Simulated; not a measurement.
# BTe3Pr2Se2, PBE: a self-consistent calculation at fixed positions

Program: an electronic-structure code (development build), plane waves with its own PAW datasets. The cell is a crystal's, with a point defect. It was generated, and needn't be a real material.

## Input

Lengths are in Å, energies in eV and positions fractional. Keys for the starting density, mixing and convergence are left out.

```yaml
crystal:
  lattice:
    - [4.15153, -0.016571, -0.000288]
    - [2.124494, -12.614129, 0.188792]
    - [0.000288, 0.064235, -4.098069]
  atoms:
    - { symbol: B, position: [0.482334, 0.861128, 0.785859] }
    - { symbol: Te, position: [0.450233, 0.143554, 0.215626] }
    - { symbol: Te, position: [0.917137, 0.151106, 0.705134] }
    - { symbol: Te, position: [0.054567, 0.851169, 0.272929] }
    - { symbol: Pr, position: [0.2358, 0.614667, 0.683224] }
    - { symbol: Pr, position: [0.844793, 0.353934, 0.268851] }
    - { symbol: Se, position: [0.341411, 0.378637, 0.770026] }
    - { symbol: Se, position: [0.649138, 0.607996, 0.2533] }
kpoints:
  mp_grid: { grid: [5, 2, 5], shift: [0.5, 0.5, 0.5] }
magnetization:
  spin_polarized: false
scf:
  occupations: { method: fermi_dirac }
  lower_state_search: "off"
hamiltonian:
  pseudopotentials: { kind: paw }
  xc: pbe
basis:
  ecutwfc: 420
```

## Result

- Free energy: -45905.4438 eV per cell, -5738.1805 eV per atom (its zero depends on the PAW datasets)
- Energy extrapolated to zero smearing: -45904.9604 eV per cell
- Valence electrons: 109
- k-points at the start of the run: 25
- Spin: not polarised

Electrons near each atom are the smooth valence density's integral over a sphere (radii in Å: B 1.15, Te 1.40, Pr 1.40, Se 1.40). The spheres may overlap, only waves up to 11 Å⁻¹ are summed, and the values aren't ionic charges.

| Atom | Electrons |
|---|---|
| B 1 | 2.02 |
| Te 2 | 14.16 |
| Te 3 | 14.17 |
| Te 4 | 13.93 |
| Pr 5 | 10.54 |
| Pr 6 | 10.45 |
| Se 7 | 15.16 |
| Se 8 | 15.26 |

Long-wave Fourier components of the smooth valence density, as its integral over the cell times exp(-iG·r), in electrons:

| h k l | d, Å | Re | Im |
|---|---|---|---|
| 0 1 0 | 12.601 | -10.5 | -12.6 |
| 0 2 0 | 6.301 | -9.82 | -10.8 |
| 0 3 0 | 4.200 | -8.46 | 2.03 |
| 1 1 0 | 4.101 | 13.9 | 5.28 |
| 0 0 1 | 4.097 | -4.91 | -10.7 |
| 1 0 0 | 4.091 | -1.32 | -3.68 |
| 0 1 -1 | 3.932 | -13.0 | 3.02 |
| 0 1 1 | 3.861 | 14.8 | -8.87 |
| 1 2 0 | 3.733 | 6.34 | 12.5 |
| 1 -1 0 | 3.710 | 10.8 | -4.37 |
| 0 2 -1 | 3.484 | 3.57 | 0.63 |
| 0 2 1 | 3.387 | -2.37 | 5.61 |
| 1 3 0 | 3.217 | -18.1 | 2.09 |
| 1 -2 0 | 3.192 | -18.2 | -12.3 |

This state isn't known to be the ground state.
